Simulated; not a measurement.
# Ga4Ir, PBE: a self-consistent calculation at fixed positions

Program: an electronic-structure code (development build), plane waves with its own PAW datasets. The cell is a known structure type with other elements put in, then strained and with its atoms displaced. It was generated, and needn't be a real material.

## Input

Lengths are in Å, energies in eV and positions fractional. Keys for the starting density, mixing and convergence are left out.

```yaml
crystal:
  lattice:
    - [0.01445, 4.132153, -0.023314]
    - [4.17707, 0.01445, -0.034279]
    - [2.137329, 2.101573, -5.111953]
  atoms:
    - { symbol: Ga, position: [0.734668, 0.242087, 0.513277] }
    - { symbol: Ga, position: [0.23344, 0.744655, 0.50305] }
    - { symbol: Ga, position: [0.38079, 0.371011, 0.24111] }
    - { symbol: Ga, position: [0.603443, 0.613905, 0.76874] }
    - { symbol: Ir, position: [0.009358, 0.015172, 0.998138] }
kpoints:
  mp_grid: { grid: [5, 5, 4], shift: [0.5, 0.0, 0.0] }
magnetization:
  spin_polarized: false
scf:
  occupations: { method: fermi_dirac }
  lower_state_search: "off"
hamiltonian:
  pseudopotentials: { kind: paw }
  xc: pbe
basis:
  ecutwfc: 420
```

## Result

- Free energy: -27064.0581 eV per cell, -5412.8116 eV per atom (its zero depends on the PAW datasets)
- Energy extrapolated to zero smearing: -27064.0096 eV per cell
- Valence electrons: 69
- k-points at the start of the run: 51
- Spin: not polarised

Electrons near each atom are the smooth valence density's integral over a sphere (radii in Å: Ga 1.40, Ir 1.40). The spheres may overlap, only waves up to 11 Å⁻¹ are summed, and the values aren't ionic charges.

| Atom | Electrons |
|---|---|
| Ga 1 | 12.22 |
| Ga 2 | 12.22 |
| Ga 3 | 12.28 |
| Ga 4 | 12.31 |
| Ir 5 | 15.58 |

Long-wave Fourier components of the smooth valence density, as its integral over the cell times exp(-iG·r), in electrons:

| h k l | d, Å | Re | Im |
|---|---|---|---|
| 0 0 1 | 5.082 | -6.37 | 1.25 |
| 0 1 1 | 3.885 | -2.69 | -1.29 |
| 1 0 1 | 3.843 | -3.00 | -0.89 |
| 0 1 0 | 3.841 | -2.43 | -1.86 |
| 1 0 0 | 3.813 | -3.36 | -1.48 |
| 1 1 1 | 2.947 | 9.73 | -1.85 |
| 1 -1 0 | 2.927 | 9.71 | -0.66 |
| 0 1 2 | 2.653 | 17.7 | -0.72 |
| 1 0 2 | 2.634 | 20.6 | -0.45 |
| 0 1 -1 | 2.611 | 18.2 | -0.18 |
| 1 0 -1 | 2.606 | 18.5 | 0.22 |
| 1 1 2 | 2.571 | 25.8 | -0.41 |
| 0 0 2 | 2.541 | 8.45 | -0.47 |
| 1 -1 -1 | 2.541 | 26.9 | 2.08 |

This state isn't known to be the ground state.
